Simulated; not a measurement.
# BaMg2Li2B2, r2SCAN: a self-consistent calculation at fixed positions

Program: an electronic-structure code (development build), plane waves with its own PAW datasets. The cell is a known structure type with other elements put in, at an estimated volume. It was generated, and needn't be a real material.

## Input

Lengths are in Å, energies in eV and positions fractional. Keys for the starting density, mixing and convergence are left out.

```yaml
crystal:
  lattice:
    - [2.207699, 3.823842, 0.0]
    - [-2.207699, 3.823842, 0.0]
    - [-2.207699, 1.274611, 8.375559]
  atoms:
    - { symbol: Ba, position: [0.0, 0.0, 0.0] }
    - { symbol: Mg, position: [0.86439, 0.27122, 0.59317] }
    - { symbol: Mg, position: [0.13561, 0.72878, 0.40683] }
    - { symbol: Li, position: [0.42941, 0.14118, 0.28823] }
    - { symbol: Li, position: [0.57059, 0.85882, 0.71177] }
    - { symbol: B, position: [0.7579, 0.4842, 0.2737] }
    - { symbol: B, position: [0.2421, 0.5158, 0.7263] }
kpoints:
  mp_grid: { grid: [5, 5, 2], shift: [0.0, 0.0, 0.5] }
magnetization:
  spin_polarized: false
scf:
  occupations: { method: gaussian, width: 0.1631 }
  lower_state_search: "off"
hamiltonian:
  pseudopotentials: { kind: paw }
  xc: r2scan
basis:
  ecutwfc: 500
```

## Result

- Free energy: -10538.0027 eV per cell, -1505.4290 eV per atom (its zero depends on the PAW datasets)
- Energy extrapolated to zero smearing: -10537.9632 eV per cell
- Valence electrons: 42
- k-points at the start of the run: 15
- Spin: not polarised

Electrons near each atom are the smooth valence density's integral over a sphere (radii in Å: Ba 1.40, Mg 1.40, Li 1.40, B 1.15). The spheres may overlap, only waves up to 11 Å⁻¹ are summed, and the values aren't ionic charges.

| Atom | Electrons |
|---|---|
| Ba 1 | 7.37 |
| Mg 2 | 8.92 |
| Mg 3 | 8.92 |
| Li 4 | 2.75 |
| Li 5 | 2.75 |
| B 6 | 2.28 |
| B 7 | 2.28 |

Long-wave Fourier components of the smooth valence density, as its integral over the cell times exp(-iG·r), in electrons:

| h k l | d, Å | Re | Im |
|---|---|---|---|
| 0 0 1 | 8.376 | -9.37 | 0.00 |
| 0 0 2 | 4.188 | 3.61 | 0.00 |
| 1 0 0 | 3.780 | 11.6 | 0.00 |
| 1 1 0 | 3.780 | 11.6 | 0.00 |
| 0 1 1 | 3.780 | 11.5 | 0.00 |
| 1 0 -1 | 3.658 | 1.52 | 0.00 |
| 1 1 1 | 3.658 | 1.52 | 0.00 |
| 0 1 0 | 3.658 | 1.52 | 0.00 |
| 1 1 -1 | 3.266 | -7.86 | 0.00 |
| 1 0 1 | 3.266 | -7.86 | 0.00 |
| 0 1 2 | 3.266 | -7.87 | 0.00 |
| 1 0 -2 | 3.043 | 0.14 | 0.00 |
| 0 1 -1 | 3.043 | 0.14 | 0.00 |
| 1 1 2 | 3.043 | 0.14 | 0.00 |

This state isn't known to be the ground state.
